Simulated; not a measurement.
# Bi2K2F12, PBE: a self-consistent calculation at fixed positions

Program: an electronic-structure code (development build), plane waves with its own PAW datasets. The cell is a slab in vacuum. It was generated, and needn't be a real material.

## Input

Lengths are in Å, energies in eV and positions fractional. Keys for the starting density, mixing and convergence are left out.

```yaml
crystal:
  lattice:
    - [10.077223, 0.0, 0.0]
    - [-0.165023, -5.175773, 0.0]
    - [0.0, 0.0, 16.594708]
  atoms:
    - { symbol: Bi, position: [0.237731, 0.974959, 0.067626] }
    - { symbol: Bi, position: [0.743248, 0.951794, 0.056635] }
    - { symbol: K, position: [0.981026, 0.477208, 0.227433] }
    - { symbol: K, position: [0.48768, 0.410054, 0.213971] }
    - { symbol: F, position: [0.265051, 0.632669, 0.159556] }
    - { symbol: F, position: [0.745742, 0.676861, 0.282884] }
    - { symbol: F, position: [0.261627, 0.267079, 0.303433] }
    - { symbol: F, position: [0.727563, 0.2504, 0.138203] }
    - { symbol: F, position: [0.076606, 0.055817, 0.165072] }
    - { symbol: F, position: [0.886993, 0.721748, 0.108468] }
    - { symbol: F, position: [0.112075, 0.837778, 0.309403] }
    - { symbol: F, position: [0.882219, 0.328117, 0.024645] }
    - { symbol: F, position: [0.649724, 0.072345, 0.291783] }
    - { symbol: F, position: [0.369183, 0.757161, 0.008613] }
    - { symbol: F, position: [0.602473, 0.799005, 0.151022] }
    - { symbol: F, position: [0.382934, 0.254949, 0.100774] }
kpoints:
  mp_grid: { grid: [2, 4, 1], shift: [0.0, 0.0, 0.0] }
magnetization:
  spin_polarized: false
scf:
  occupations: { method: fermi_dirac }
  lower_state_search: "off"
hamiltonian:
  pseudopotentials: { kind: paw }
  xc: pbe
basis:
  ecutwfc: 420
```

## Result

- Free energy: -37559.8553 eV per cell, -2347.4910 eV per atom (its zero depends on the PAW datasets)
- Energy extrapolated to zero smearing: -37559.4122 eV per cell
- Valence electrons: 132
- k-points at the start of the run: 6
- Spin: not polarised

Electrons near each atom are the smooth valence density's integral over a sphere (radii in Å: Bi 1.40, K 1.40, F 0.96). The spheres may overlap, only waves up to 11 Å⁻¹ are summed, and the values aren't ionic charges.

| Atom | Electrons |
|---|---|
| Bi 1 | 12.65 |
| Bi 2 | 12.65 |
| K 3 | 7.81 |
| K 4 | 7.87 |
| F 5 | 6.56 |
| F 6 | 6.37 |
| F 7 | 6.37 |
| F 8 | 6.64 |
| F 9 | 6.56 |
| F 10 | 6.65 |
| F 11 | 6.37 |
| F 12 | 6.54 |
| F 13 | 6.36 |
| F 14 | 6.68 |
| F 15 | 6.60 |
| F 16 | 6.67 |

Long-wave Fourier components of the smooth valence density, as its integral over the cell times exp(-iG·r), in electrons:

| h k l | d, Å | Re | Im |
|---|---|---|---|
| 0 0 1 | 16.595 | 62.4 | -87.8 |
| 1 0 0 | 10.072 | 0.41 | 1.84 |
| 1 0 1 | 8.610 | -0.20 | 1.32 |
| 1 0 -1 | 8.610 | -3.26 | 3.15 |
| 0 0 2 | 8.297 | -11.4 | -50.9 |
| 1 0 2 | 6.404 | 1.99 | 1.48 |
| 1 0 -2 | 6.404 | -3.94 | -2.62 |
| 0 0 3 | 5.532 | 3.43 | -15.6 |
| 0 1 0 | 5.176 | 14.2 | 5.41 |
| 2 0 0 | 5.036 | -27.6 | 2.00 |
| 0 1 1 | 4.941 | 14.8 | 1.87 |
| 0 1 -1 | 4.941 | 12.5 | 7.67 |
| 1 0 3 | 4.848 | 2.05 | -0.59 |
| 1 0 -3 | 4.848 | 3.08 | -0.95 |

This state isn't known to be the ground state.
